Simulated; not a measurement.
# O8Na2Cl2C, PBE: a self-consistent calculation at fixed positions

Program: an electronic-structure code (development build), plane waves with its own PAW datasets. The cell is a crystal's, with a point defect. It was generated, and needn't be a real material.

## Input

Lengths are in Å, energies in eV and positions fractional. Keys for the starting density, mixing and convergence are left out.

```yaml
crystal:
  lattice:
    - [3.538804, 3.186286, -0.012038]
    - [3.659751, -3.317593, 0.060907]
    - [-0.048613, 0.07878, -7.183824]
  atoms:
    - { symbol: O, position: [0.299146, 0.699691, 0.910737] }
    - { symbol: O, position: [0.700904, 0.290864, 0.410272] }
    - { symbol: O, position: [0.697316, 0.298875, 0.086178] }
    - { symbol: O, position: [0.300596, 0.694364, 0.590181] }
    - { symbol: Na, position: [0.662344, 0.33575, 0.758926] }
    - { symbol: Na, position: [0.331012, 0.660018, 0.25227] }
    - { symbol: O, position: [0.205823, 0.123379, 0.752181] }
    - { symbol: O, position: [0.802724, 0.878289, 0.24646] }
    - { symbol: O, position: [0.119051, 0.200033, 0.251447] }
    - { symbol: O, position: [0.865058, 0.799241, 0.75513] }
    - { symbol: Cl, position: [0.166177, 0.831154, 0.748064] }
    - { symbol: Cl, position: [0.832996, 0.173289, 0.246357] }
    - { symbol: C, position: [0.13762, 0.253355, 0.508837] }
kpoints:
  mp_grid: { grid: [4, 4, 3], shift: [0.0, 0.5, 0.0] }
magnetization:
  spin_polarized: false
scf:
  occupations: { method: fermi_dirac }
  lower_state_search: "off"
hamiltonian:
  pseudopotentials: { kind: paw }
  xc: pbe
basis:
  ecutwfc: 420
```

## Result

- Free energy: -9898.4064 eV per cell, -761.4159 eV per atom (its zero depends on the PAW datasets)
- Energy extrapolated to zero smearing: -9898.2875 eV per cell
- Valence electrons: 84
- k-points at the start of the run: 24
- Spin: not polarised

Electrons near each atom are the smooth valence density's integral over a sphere (radii in Å: O 0.95, Na 1.40, Cl 1.28, C 1.06). The spheres may overlap, only waves up to 11 Å⁻¹ are summed, and the values aren't ionic charges.

| Atom | Electrons |
|---|---|
| O 1 | 5.93 |
| O 2 | 6.01 |
| O 3 | 5.96 |
| O 4 | 5.99 |
| Na 5 | 8.23 |
| Na 6 | 8.20 |
| O 7 | 5.92 |
| O 8 | 5.91 |
| O 9 | 6.10 |
| O 10 | 5.92 |
| Cl 11 | 10.70 |
| Cl 12 | 11.23 |
| C 13 | 3.27 |

Long-wave Fourier components of the smooth valence density, as its integral over the cell times exp(-iG·r), in electrons:

| h k l | d, Å | Re | Im |
|---|---|---|---|
| 0 0 1 | 7.182 | -2.83 | 0.32 |
| 0 1 0 | 4.913 | 1.05 | -3.46 |
| 1 0 0 | 4.737 | 3.11 | -2.22 |
| 0 1 -1 | 4.104 | 7.81 | 2.80 |
| 0 1 1 | 4.008 | -7.64 | 2.48 |
| 1 0 1 | 3.968 | 5.42 | 2.24 |
| 1 0 -1 | 3.941 | -9.32 | 3.66 |
| 1 1 0 | 3.597 | 30.2 | -0.69 |
| 0 0 2 | 3.591 | -29.6 | 0.83 |
| 1 -1 0 | 3.250 | -6.81 | 2.05 |
| 1 1 -1 | 3.233 | 1.71 | 2.20 |
| 1 1 1 | 3.200 | 2.55 | 0.78 |
| 1 -1 1 | 2.985 | 17.8 | -1.85 |
| 1 -1 -1 | 2.937 | -20.6 | -2.53 |

This state isn't known to be the ground state.
